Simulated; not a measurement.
# Ca2Pt2O6H, r2SCAN with spin-orbit coupling: a self-consistent calculation at fixed positions

Program: an electronic-structure code (development build), plane waves with its own PAW datasets. The cell is a crystal's, with a point defect. It was generated, and needn't be a real material.

## Input

Lengths are in Å, energies in eV and positions fractional. Keys for the starting density, mixing and convergence are left out.

```yaml
crystal:
  lattice:
    - [3.226521, -0.001739, 0.003934]
    - [1.61602, -5.112134, -0.00215]
    - [-0.009251, -0.006102, -7.587733]
  atoms:
    - { symbol: Ca, position: [0.248549, 0.493965, 0.746062] }
    - { symbol: Ca, position: [0.751552, 0.506011, 0.258135] }
    - { symbol: Pt, position: [0.981938, 0.000539, 0.006128] }
    - { symbol: Pt, position: [0.989833, 0.983816, 0.503148] }
    - { symbol: O, position: [0.943166, 0.152896, 0.759259] }
    - { symbol: O, position: [0.081449, 0.868702, 0.251162] }
    - { symbol: O, position: [0.642693, 0.738874, 0.950272] }
    - { symbol: O, position: [0.37163, 0.234857, 0.457019] }
    - { symbol: O, position: [0.389219, 0.248149, 0.042152] }
    - { symbol: O, position: [0.634164, 0.755657, 0.538945] }
    - { symbol: H, position: [0.514779, 0.065704, 0.261778] }
kpoints:
  mp_grid: { grid: [6, 4, 3], shift: [0.5, 0.0, 0.0] }
magnetization:
  noncollinear: true
  spin_orbit: true
scf:
  occupations: { method: fermi_dirac }
hamiltonian:
  pseudopotentials: { kind: paw_fr }
  xc: r2scan
basis:
  ecutwfc: 500
```

## Result

- Free energy: -32091.8349 eV per cell, -2917.4395 eV per atom (its zero depends on the PAW datasets)
- Energy extrapolated to zero smearing: -32091.7509 eV per cell
- Valence electrons: 93
- k-points at the start of the run: 36
- Spin: spinor wavefunctions, with every site's spin moment under 0.01 μB

Electrons near each atom are the smooth valence density's integral over a sphere (radii in Å: Ca 1.40, Pt 1.40, O 0.95, H 0.66). The spheres may overlap, only waves up to 11 Å⁻¹ are summed, and the values aren't ionic charges.

| Atom | Electrons |
|---|---|
| Ca 1 | 8.47 |
| Ca 2 | 8.43 |
| Pt 3 | 17.30 |
| Pt 4 | 17.39 |
| O 5 | 5.68 |
| O 6 | 5.75 |
| O 7 | 5.63 |
| O 8 | 5.66 |
| O 9 | 5.66 |
| O 10 | 5.74 |
| H 11 | 0.42 |

Long-wave Fourier components of the smooth valence density, as its integral over the cell times exp(-iG·r), in electrons:

| h k l | d, Å | Re | Im |
|---|---|---|---|
| 0 0 1 | 7.588 | -0.51 | -0.94 |
| 0 1 0 | 5.111 | 21.8 | 0.71 |
| 0 1 1 | 4.242 | 2.49 | -3.45 |
| 0 1 -1 | 4.236 | -3.03 | -0.19 |
| 0 0 2 | 3.794 | 18.6 | 0.25 |
| 1 1 0 | 3.078 | 15.3 | 2.29 |
| 1 0 0 | 3.076 | 17.0 | 2.17 |
| 0 1 2 | 3.049 | 26.9 | 0.41 |
| 0 1 -2 | 3.044 | 27.0 | 2.83 |
| 1 1 -1 | 2.854 | 4.56 | 0.39 |
| 1 0 -1 | 2.853 | -3.72 | 0.19 |
| 1 1 1 | 2.850 | -2.49 | -0.62 |
| 1 0 1 | 2.848 | 3.85 | 1.54 |
| 0 2 0 | 2.556 | 10.4 | 0.53 |

A later search on this cell and these settings reached a state 1.4 meV per atom lower, so the state above isn't the ground state.
